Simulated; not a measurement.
# GaAs, r2SCANh: a self-consistent calculation at fixed positions

Program: an electronic-structure code (development build), plane waves with its own PAW datasets. The cell is a known structure type with other elements put in, at an estimated volume. It was generated, and needn't be a real material.

## Input

Lengths are in Å, energies in eV and positions fractional. Keys for the starting density, mixing and convergence are left out.

```yaml
crystal:
  lattice:
    - [0.0, 2.653013, 2.653013]
    - [2.653013, 0.0, 2.653013]
    - [2.653013, 2.653013, 0.0]
  atoms:
    - { symbol: Ga, position: [0.0, 0.0, 0.0] }
    - { symbol: As, position: [0.5, 0.5, 0.5] }
kpoints:
  mp_grid: { grid: [4, 4, 4], shift: [0, 0, 0] }
magnetization:
  spin_polarized: false
scf:
  occupations: { method: fermi_dirac }
hamiltonian:
  pseudopotentials: { kind: paw }
  xc: r2scanh
basis:
  ecutwfc: 500
```

## Result

The hybrid ran on the mesh above. Its free energy and density were then corrected to a 6×6×6 mesh, by adding the change that an r2SCAN run showed between the two meshes.

- Free energy: -8654.0467 eV per cell, -4327.0234 eV per atom (its zero depends on the PAW datasets)
- Valence electrons: 28
- k-points at the start of the run: 8
- Spin: not polarised

Electrons near each atom are the smooth valence density's integral over a sphere (radii in Å: Ga 1.40, As 1.40). The spheres may overlap, only waves up to 11 Å⁻¹ are summed, and the values aren't ionic charges.

| Atom | Electrons |
|---|---|
| Ga 1 | 12.02 |
| As 2 | 14.21 |

Long-wave Fourier components of the smooth valence density, as its integral over the cell times exp(-iG·r), in electrons:

| h k l | d, Å | Re | Im |
|---|---|---|---|
| 0 0 1 | 3.063 | -1.09 | 0.00 |
| 0 1 0 | 3.063 | -1.09 | 0.00 |
| 1 0 0 | 3.063 | -1.09 | 0.00 |
| 1 1 1 | 3.063 | -1.09 | 0.00 |
| 0 1 1 | 2.653 | 17.6 | 0.00 |
| 1 0 1 | 2.653 | 17.6 | 0.00 |
| 1 1 0 | 2.653 | 17.6 | 0.00 |
| 0 1 -1 | 1.876 | 13.2 | 0.00 |
| 1 0 -1 | 1.876 | 13.2 | 0.00 |
| 1 1 2 | 1.876 | 13.2 | 0.00 |
| 1 2 1 | 1.876 | 13.2 | 0.00 |
| 1 -1 0 | 1.876 | 13.2 | 0.00 |
| 2 1 1 | 1.876 | 13.2 | 0.00 |
| 0 1 2 | 1.600 | 0.25 | 0.00 |

This state isn't known to be the ground state.
